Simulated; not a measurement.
# Li6Ag4Ge6, PBE: a self-consistent calculation at fixed positions

Program: an electronic-structure code (development build), plane waves with its own PAW datasets. The cell is strained, with displaced atoms. It was generated, and needn't be a real material.

## Input

Lengths are in Å, energies in eV and positions fractional. Keys for the starting density, mixing and convergence are left out.

```yaml
crystal:
  lattice:
    - [6.350045, -0.067597, 0.028198]
    - [-0.067597, 6.179917, -0.048036]
    - [0.028399, -0.048378, 6.244737]
  atoms:
    - { symbol: Li, position: [0.740138, 0.228351, 0.254143] }
    - { symbol: Li, position: [0.251772, 0.738544, 0.729894] }
    - { symbol: Ag, position: [0.012478, 0.983291, 0.000476] }
    - { symbol: Ag, position: [0.488066, 0.977067, 0.487183] }
    - { symbol: Ag, position: [0.507218, 0.506683, 0.00889] }
    - { symbol: Ag, position: [0.972702, 0.511683, 0.5055] }
    - { symbol: Ge, position: [0.251764, 0.242094, 0.262155] }
    - { symbol: Ge, position: [0.257469, 0.236638, 0.758366] }
    - { symbol: Ge, position: [0.750617, 0.746205, 0.746885] }
    - { symbol: Ge, position: [0.740603, 0.737955, 0.243717] }
    - { symbol: Li, position: [0.988495, 0.988498, 0.491725] }
    - { symbol: Li, position: [0.491903, 0.036002, 0.001508] }
    - { symbol: Li, position: [0.51666, 0.514418, 0.514459] }
    - { symbol: Li, position: [0.020964, 0.506899, 0.020344] }
    - { symbol: Ge, position: [0.238882, 0.752277, 0.253227] }
    - { symbol: Ge, position: [0.744515, 0.264434, 0.736943] }
kpoints:
  mp_grid: { grid: [3, 3, 3], shift: [0.0, 0.0, 0.0] }
magnetization:
  spin_polarized: false
scf:
  occupations: { method: fermi_dirac }
  lower_state_search: "off"
hamiltonian:
  pseudopotentials: { kind: paw }
  xc: pbe
basis:
  ecutwfc: 420
```

## Result

- Free energy: -57362.3054 eV per cell, -3585.1441 eV per atom (its zero depends on the PAW datasets)
- Energy extrapolated to zero smearing: -57362.2601 eV per cell
- Valence electrons: 178
- k-points at the start of the run: 14
- Spin: not polarised

Electrons near each atom are the smooth valence density's integral over a sphere (radii in Å: Li 1.40, Ag 1.40, Ge 1.40). The spheres may overlap, only waves up to 11 Å⁻¹ are summed, and the values aren't ionic charges.

| Atom | Electrons |
|---|---|
| Li 1 | 2.81 |
| Li 2 | 2.85 |
| Ag 3 | 18.18 |
| Ag 4 | 18.25 |
| Ag 5 | 18.22 |
| Ag 6 | 18.24 |
| Ge 7 | 12.93 |
| Ge 8 | 12.90 |
| Ge 9 | 13.01 |
| Ge 10 | 13.04 |
| Li 11 | 2.87 |
| Li 12 | 2.91 |
| Li 13 | 2.95 |
| Li 14 | 2.85 |
| Ge 15 | 13.02 |
| Ge 16 | 12.92 |

Long-wave Fourier components of the smooth valence density, as its integral over the cell times exp(-iG·r), in electrons:

| h k l | d, Å | Re | Im |
|---|---|---|---|
| 1 0 0 | 6.349 | -1.42 | 1.07 |
| 0 0 1 | 6.244 | -1.69 | -2.07 |
| 0 1 0 | 6.178 | -0.63 | 6.25 |
| 1 -1 0 | 4.476 | 19.0 | -10.9 |
| 1 0 1 | 4.471 | -18.7 | -1.60 |
| 1 0 -1 | 4.432 | 18.8 | -4.04 |
| 0 1 -1 | 4.426 | -18.5 | 0.78 |
| 1 1 0 | 4.381 | -18.0 | -7.19 |
| 0 1 1 | 4.358 | 18.7 | -2.57 |
| 1 -1 1 | 3.668 | 51.0 | -0.23 |
| 1 -1 -1 | 3.608 | 47.7 | -0.70 |
| 1 1 -1 | 3.595 | 46.6 | 4.38 |
| 1 1 1 | 3.578 | 46.6 | 4.43 |
| 2 0 0 | 3.174 | -4.59 | 0.46 |

This state isn't known to be the ground state.
